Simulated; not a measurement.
# Tm2Ni2Si6, PBE: a self-consistent calculation at fixed positions

Program: an electronic-structure code (development build), plane waves with its own PAW datasets. The cell is a known structure type with other elements put in, then strained and with its atoms displaced. It was generated, and needn't be a real material.

## Input

Lengths are in Å, energies in eV and positions fractional. Keys for the starting density, mixing and convergence are left out.

```yaml
crystal:
  lattice:
    - [3.880978, 0.033173, -0.01574]
    - [1.851744, -10.424494, -0.151466]
    - [0.015804, -0.053897, -4.008458]
  atoms:
    - { symbol: Tm, position: [0.349514, 0.331389, 0.503868] }
    - { symbol: Tm, position: [0.648847, 0.66215, 0.496988] }
    - { symbol: Ni, position: [0.091545, 0.775393, 0.997437] }
    - { symbol: Ni, position: [0.9097, 0.222174, 0.001673] }
    - { symbol: Si, position: [0.045762, 0.887959, 0.504484] }
    - { symbol: Si, position: [0.938439, 0.111403, 0.499034] }
    - { symbol: Si, position: [0.214034, 0.565602, 0.996539] }
    - { symbol: Si, position: [0.774721, 0.428485, 0.023759] }
    - { symbol: Si, position: [0.456229, 0.110487, 0.005346] }
    - { symbol: Si, position: [0.548034, 0.883673, 0.004424] }
kpoints:
  mp_grid: { grid: [5, 2, 5], shift: [0.5, 0.5, 0.5] }
magnetization:
  spin_polarized: false
scf:
  occupations: { method: fermi_dirac }
  lower_state_search: "off"
hamiltonian:
  pseudopotentials: { kind: paw }
  xc: pbe
basis:
  ecutwfc: 420
```

## Result

- Free energy: -41322.9100 eV per cell, -4132.2910 eV per atom (its zero depends on the PAW datasets)
- Energy extrapolated to zero smearing: -41322.5073 eV per cell
- Valence electrons: 106
- k-points at the start of the run: 25
- Spin: not polarised

Electrons near each atom are the smooth valence density's integral over a sphere (radii in Å: Tm 1.40, Ni 1.38, Si 1.40). The spheres may overlap, only waves up to 11 Å⁻¹ are summed, and the values aren't ionic charges.

| Atom | Electrons |
|---|---|
| Tm 1 | 20.95 |
| Tm 2 | 20.94 |
| Ni 3 | 18.35 |
| Ni 4 | 18.37 |
| Si 5 | 3.49 |
| Si 6 | 3.51 |
| Si 7 | 3.64 |
| Si 8 | 3.68 |
| Si 9 | 3.56 |
| Si 10 | 3.58 |

Long-wave Fourier components of the smooth valence density, as the integral over the cell of the density times exp(-iG·r), in electrons:

| h k l | d, Å | Re | Im |
|---|---|---|---|
| 0 1 0 | 10.437 | -12.2 | -0.42 |
| 0 2 0 | 5.218 | -44.9 | -1.09 |
| 0 0 1 | 4.007 | -1.80 | -0.15 |
| 1 0 0 | 3.827 | 4.99 | 0.04 |
| 1 1 0 | 3.803 | 7.10 | -0.08 |
| 0 1 1 | 3.776 | 19.7 | 0.54 |
| 0 1 -1 | 3.707 | 19.5 | 0.26 |
| 0 3 0 | 3.479 | 16.1 | 1.61 |
| 1 -1 0 | 3.414 | 20.4 | -0.29 |
| 1 2 0 | 3.365 | 13.8 | 1.23 |
| 0 2 1 | 3.221 | -9.71 | 0.06 |
| 0 2 -1 | 3.137 | -8.51 | 0.56 |
| 1 -2 0 | 2.867 | -37.1 | 0.92 |
| 1 3 0 | 2.818 | -39.8 | -1.51 |

This state isn't known to be the ground state. Spin polarisation was switched off, and a magnetic state may lie much lower.
